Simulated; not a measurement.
# Nb4Cr4Zn4, r2SCAN: a self-consistent calculation at fixed positions

Program: an electronic-structure code (development build), plane waves with its own PAW datasets. The cell is a known structure type with other elements put in, at an estimated volume. It was generated, and needn't be a real material.

## Input

Lengths are in Å, energies in eV and positions fractional. Keys for the starting density, mixing and convergence are left out.

```yaml
crystal:
  lattice:
    - [4.455535, 0.0, 0.0]
    - [0.0, 4.455535, 0.0]
    - [0.0, 0.0, 7.656488]
  atoms:
    - { symbol: Nb, position: [0.0, 0.5, 0.675] }
    - { symbol: Nb, position: [0.5, 0.0, 0.675] }
    - { symbol: Nb, position: [0.0, 0.0, 0.325] }
    - { symbol: Nb, position: [0.5, 0.5, 0.325] }
    - { symbol: Cr, position: [0.0, 0.0, 0.915] }
    - { symbol: Cr, position: [0.5, 0.5, 0.915] }
    - { symbol: Cr, position: [0.0, 0.5, 0.095] }
    - { symbol: Cr, position: [0.5, 0.0, 0.095] }
    - { symbol: Zn, position: [0.0, 0.0, 0.625] }
    - { symbol: Zn, position: [0.5, 0.5, 0.625] }
    - { symbol: Zn, position: [0.0, 0.5, 0.375] }
    - { symbol: Zn, position: [0.5, 0.0, 0.375] }
kpoints:
  mp_grid: { grid: [4, 4, 3], shift: [0.5, 0.5, 0.0] }
magnetization:
  spin_polarized: false
scf:
  occupations: { method: gaussian, width: 0.0114 }
  lower_state_search: "off"
hamiltonian:
  pseudopotentials: { kind: paw }
  xc: r2scan
basis:
  ecutwfc: 500
```

## Result

- Free energy: -45067.0628 eV per cell, -3755.5886 eV per atom (its zero depends on the PAW datasets)
- Energy extrapolated to zero smearing: -45067.0619 eV per cell
- Valence electrons: 156
- k-points at the start of the run: 6
- Spin: not polarised

Electrons near each atom are the smooth valence density's integral over a sphere (radii in Å: Nb 1.40, Cr 1.40, Zn 1.40). The spheres may overlap, only waves up to 11 Å⁻¹ are summed, and the values aren't ionic charges.

| Atom | Electrons |
|---|---|
| Nb 1 | 12.11 |
| Nb 2 | 12.11 |
| Nb 3 | 12.13 |
| Nb 4 | 12.13 |
| Cr 5 | 13.51 |
| Cr 6 | 13.51 |
| Cr 7 | 13.62 |
| Cr 8 | 13.62 |
| Zn 9 | 13.13 |
| Zn 10 | 13.13 |
| Zn 11 | 13.21 |
| Zn 12 | 13.21 |

Long-wave Fourier components of the smooth valence density, as its integral over the cell times exp(-iG·r), in electrons:

| h k l | d, Å | Re | Im |
|---|---|---|---|
| 0 0 1 | 7.657 | -8.85 | -1.39 |
| 0 0 2 | 3.828 | -1.99 | -1.17 |
| 1 1 1 | 2.913 | 0.61 | 19.6 |
| 1 1 -1 | 2.913 | 0.61 | -19.6 |
| 1 -1 1 | 2.913 | 0.61 | 19.6 |
| 1 -1 -1 | 2.913 | 0.61 | -19.6 |
| 0 0 3 | 2.552 | 39.4 | 0.41 |
| 1 1 2 | 2.433 | 1.81 | 15.9 |
| 1 1 -2 | 2.433 | 1.81 | -15.9 |
| 1 -1 2 | 2.433 | 1.81 | 15.9 |
| 1 -1 -2 | 2.433 | 1.81 | -15.9 |
| 0 2 0 | 2.228 | 74.6 | 0.00 |
| 2 0 0 | 2.228 | 74.6 | 0.00 |
| 0 2 1 | 2.139 | -2.87 | -0.76 |

This state isn't known to be the ground state.
